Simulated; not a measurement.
# EuCl2, PBE +U: a self-consistent calculation at fixed positions

Program: an electronic-structure code (development build), plane waves with its own PAW datasets. The cell is a known structure type with other elements put in, at an estimated volume. It was generated, and needn't be a real material.

## Input

Lengths are in Å, energies in eV and positions fractional. Keys for the starting density, mixing and convergence are left out.

```yaml
crystal:
  lattice:
    - [0.0, 3.40228849, 3.40228849]
    - [3.40228849, 0.0, 3.40228849]
    - [3.40228849, 3.40228849, 0.0]
  atoms:
    - { symbol: Eu, position: [0.0, 0.0, 0.0], spin: 7.0 }
    - { symbol: Cl, position: [0.25, 0.25, 0.25] }
    - { symbol: Cl, position: [0.75, 0.75, 0.75] }
kpoints:
  mp_grid: { grid: [5, 5, 5], shift: [0.0, 0.0, 0.0] }
magnetization:
  spin_polarized: true
scf:
  occupations: { method: fermi_dirac }
hamiltonian:
  pseudopotentials: { kind: paw }
  xc: pbe
  hubbard:
    projectors: all-electron-ortho-atomic
    sites: [{ species: Eu, l: f, u_eff: 7.39 }]
basis:
  ecutwfc: 420
```

## Result

- Free energy: -10932.4247 eV per cell, -3644.1416 eV per atom (its zero depends on the PAW datasets)
- Energy extrapolated to zero smearing: -10932.4247 eV per cell
- Valence electrons: 31
- k-points at the start of the run: 10
- Spin: collinear
- Total spin moment of the cell: about 7.0 μB

Electrons near each atom are the smooth valence density's integral over a sphere (radii in Å: Eu 1.40, Cl 1.28). The spheres may overlap, only waves up to 11 Å⁻¹ are summed, and the values aren't ionic charges. The spin moments are the program's own, from other spheres that don't overlap.

| Atom | Electrons | Spin moment, μB |
|---|---|---|
| Eu 1 | 14.83 | 6.89 |
| Cl 2 | 6.29 | -0.02 |
| Cl 3 | 6.29 | -0.02 |

Eigenvalues of the Hubbard occupation matrices (spin up; spin down):

- Eu 1 4f: 1.00 1.00 1.00 1.00 1.00 1.00 1.00; 0.00 0.00 0.00 0.00 0.00 0.00 0.00

Long-wave Fourier components of the smooth valence density, as the integral over the cell of the density times exp(-iG·r), in electrons:

| h k l | d, Å | Re | Im |
|---|---|---|---|
| 0 0 1 | 3.929 | 11.9 | 0.00 |
| 0 1 0 | 3.929 | 11.9 | 0.00 |
| 1 0 0 | 3.929 | 11.9 | 0.00 |
| 1 1 1 | 3.929 | 11.9 | 0.00 |
| 0 1 1 | 3.402 | 2.48 | 0.00 |
| 1 0 1 | 3.402 | 2.48 | 0.00 |
| 1 1 0 | 3.402 | 2.48 | 0.00 |
| 0 1 -1 | 2.406 | 12.6 | 0.00 |
| 1 0 -1 | 2.406 | 12.6 | 0.00 |
| 1 1 2 | 2.406 | 12.6 | 0.00 |
| 1 2 1 | 2.406 | 12.6 | 0.00 |
| 1 -1 0 | 2.406 | 12.6 | 0.00 |
| 2 1 1 | 2.406 | 12.6 | 0.00 |
| 0 1 2 | 2.052 | 6.34 | 0.00 |

This state isn't known to be the ground state.
